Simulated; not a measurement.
# Pd2SnMn, r2SCAN with spin-orbit coupling: a self-consistent calculation at fixed positions

Program: an electronic-structure code (development build), plane waves with its own PAW datasets. The cell matches entry 1539374 of the Crystallography Open Database, at 1.046 times its volume per atom.

## Input

Lengths are in Å, energies in eV and positions fractional. Keys for the starting density, mixing and convergence are left out.

```yaml
crystal:
  lattice:
    - [0.0, 3.239035, 3.239035]
    - [3.239035, 0.0, 3.239035]
    - [3.239035, 3.239035, 0.0]
  atoms:
    - { symbol: Pd, position: [0.5, 0.5, 0.5] }
    - { symbol: Sn, position: [0.75, 0.75, 0.75] }
    - { symbol: Mn, position: [0.25, 0.25, 0.25] }
    - { symbol: Pd, position: [0.0, 0.0, 0.0] }
kpoints:
  mp_grid: { grid: [5, 5, 5], shift: [0.0, 0.0, 0.0] }
magnetization:
  noncollinear: true
  spin_orbit: true
scf:
  occupations: { method: cold, width: 0.0277 }
hamiltonian:
  pseudopotentials: { kind: paw_fr }
  xc: r2scan
basis:
  ecutwfc: 500
```

## Result

- Free energy: -23886.9075 eV per cell, -5971.7269 eV per atom (its zero depends on the PAW datasets)
- Energy extrapolated to zero smearing: -23886.9078 eV per cell
- Valence electrons: 65
- k-points at the start of the run: 10
- Spin: spinor wavefunctions, with every site's spin moment under 0.01 μB

Electrons near each atom are the smooth valence density's integral over a sphere (radii in Å: Pd 1.40, Sn 1.40, Mn 1.40). The spheres may overlap, only waves up to 11 Å⁻¹ are summed, and the values aren't ionic charges.

| Atom | Electrons |
|---|---|
| Pd 1 | 17.33 |
| Sn 2 | 12.27 |
| Mn 3 | 14.13 |
| Pd 4 | 17.33 |

Long-wave Fourier components of the smooth valence density, as its integral over the cell times exp(-iG·r), in electrons:

| h k l | d, Å | Re | Im |
|---|---|---|---|
| 0 1 0 | 3.740 | 0.00 | -2.07 |
| 1 0 0 | 3.740 | 0.00 | -2.07 |
| 1 1 1 | 3.740 | 0.00 | 2.07 |
| 0 0 1 | 3.740 | 0.00 | -2.07 |
| 0 1 1 | 3.239 | 5.21 | 0.00 |
| 1 0 1 | 3.239 | 5.21 | 0.00 |
| 1 1 0 | 3.239 | 5.21 | 0.00 |
| 0 1 -1 | 2.290 | 32.5 | 0.00 |
| 1 0 -1 | 2.290 | 32.5 | 0.00 |
| 1 1 2 | 2.290 | 32.5 | 0.00 |
| 1 2 1 | 2.290 | 32.5 | 0.00 |
| 1 -1 0 | 2.290 | 32.5 | 0.00 |
| 2 1 1 | 2.290 | 32.5 | 0.00 |
| 0 1 2 | 1.953 | 0.00 | 2.28 |

A later search on this cell and these settings reached a lower state, so the state above isn't the ground state.
